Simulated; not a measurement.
# Sb2Te4V, r2SCAN with spin-orbit coupling: a self-consistent calculation at fixed positions

Program: an electronic-structure code (development build), plane waves with its own PAW datasets. The cell is a known structure type with other elements put in, at an estimated volume. It was generated, and needn't be a real material.

## Input

Lengths are in Å, energies in eV and positions fractional. Keys for the starting density, mixing and convergence are left out.

```yaml
crystal:
  lattice:
    - [4.242071, 0.0, 0.0]
    - [-2.121036, 3.673742, 0.0]
    - [-2.121036, 1.224581, 13.680925]
  atoms:
    - { symbol: Sb, position: [0.432, 0.568, 0.296] }
    - { symbol: Sb, position: [0.568, 0.432, 0.704] }
    - { symbol: Te, position: [0.146, 0.854, 0.438] }
    - { symbol: Te, position: [0.854, 0.146, 0.562] }
    - { symbol: V, position: [0.0, 0.0, 0.0], spin: 2, spin_axis: [-0.15261, 0.08811, 0.98435] }
    - { symbol: Te, position: [0.284, 0.716, 0.852] }
    - { symbol: Te, position: [0.716, 0.284, 0.148] }
kpoints:
  mp_grid: { grid: [5, 5, 2], shift: [0.5, 0.5, 0.0] }
magnetization:
  noncollinear: true
  spin_orbit: true
scf:
  occupations: { method: fermi_dirac }
hamiltonian:
  pseudopotentials: { kind: paw_fr }
  xc: r2scan
basis:
  ecutwfc: 500
```

## Result

- Free energy: -43826.0663 eV per cell, -6260.8666 eV per atom (its zero depends on the PAW datasets)
- Energy extrapolated to zero smearing: -43826.0498 eV per cell
- Valence electrons: 107
- k-points at the start of the run: 26
- Spin: spinor wavefunctions
- Total spin moment of the cell: about (-0.5, 0.3, 3.0) μB

Electrons near each atom are the smooth valence density's integral over a sphere (radii in Å: Sb 1.40, Te 1.40, V 1.40). The spheres may overlap, only waves up to 11 Å⁻¹ are summed, and the values aren't ionic charges. The spin moments are the program's own, under a smooth weight round each atom that overlaps its neighbours', so an atom can show some of a neighbour's spin and they needn't add up to the total.

| Atom | Electrons | Spin moment (x, y, z), μB |
|---|---|---|
| Sb 1 | 12.89 | 0.00, 0.00, 0.01 |
| Sb 2 | 12.89 | 0.00, 0.00, 0.01 |
| Te 3 | 14.11 | 0.00, 0.00, -0.03 |
| Te 4 | 14.11 | 0.00, 0.00, -0.03 |
| V 5 | 11.52 | -0.38, 0.22, 2.48 |
| Te 6 | 14.08 | 0.01, 0.00, -0.04 |
| Te 7 | 14.08 | 0.01, 0.00, -0.04 |

Long-wave Fourier components of the smooth valence density, as its integral over the cell times exp(-iG·r), in electrons:

| h k l | d, Å | Re | Im |
|---|---|---|---|
| 0 0 1 | 13.681 | -5.74 | 0.00 |
| 0 0 2 | 6.840 | 1.56 | 0.00 |
| 0 0 3 | 4.560 | -5.04 | 0.00 |
| 0 1 0 | 3.659 | -0.55 | 0.00 |
| 1 -1 -1 | 3.659 | -0.55 | 0.00 |
| 1 0 0 | 3.659 | -0.55 | 0.00 |
| 0 1 1 | 3.616 | -2.79 | 0.00 |
| 1 -1 0 | 3.616 | -2.79 | 0.00 |
| 1 0 -1 | 3.616 | -2.79 | 0.00 |
| 0 1 -1 | 3.459 | 2.05 | 0.00 |
| 1 -1 -2 | 3.459 | 2.05 | 0.00 |
| 1 0 1 | 3.459 | 2.05 | 0.00 |
| 0 0 4 | 3.420 | -0.59 | 0.00 |
| 0 1 2 | 3.353 | -1.43 | 0.00 |

This state isn't known to be the ground state.
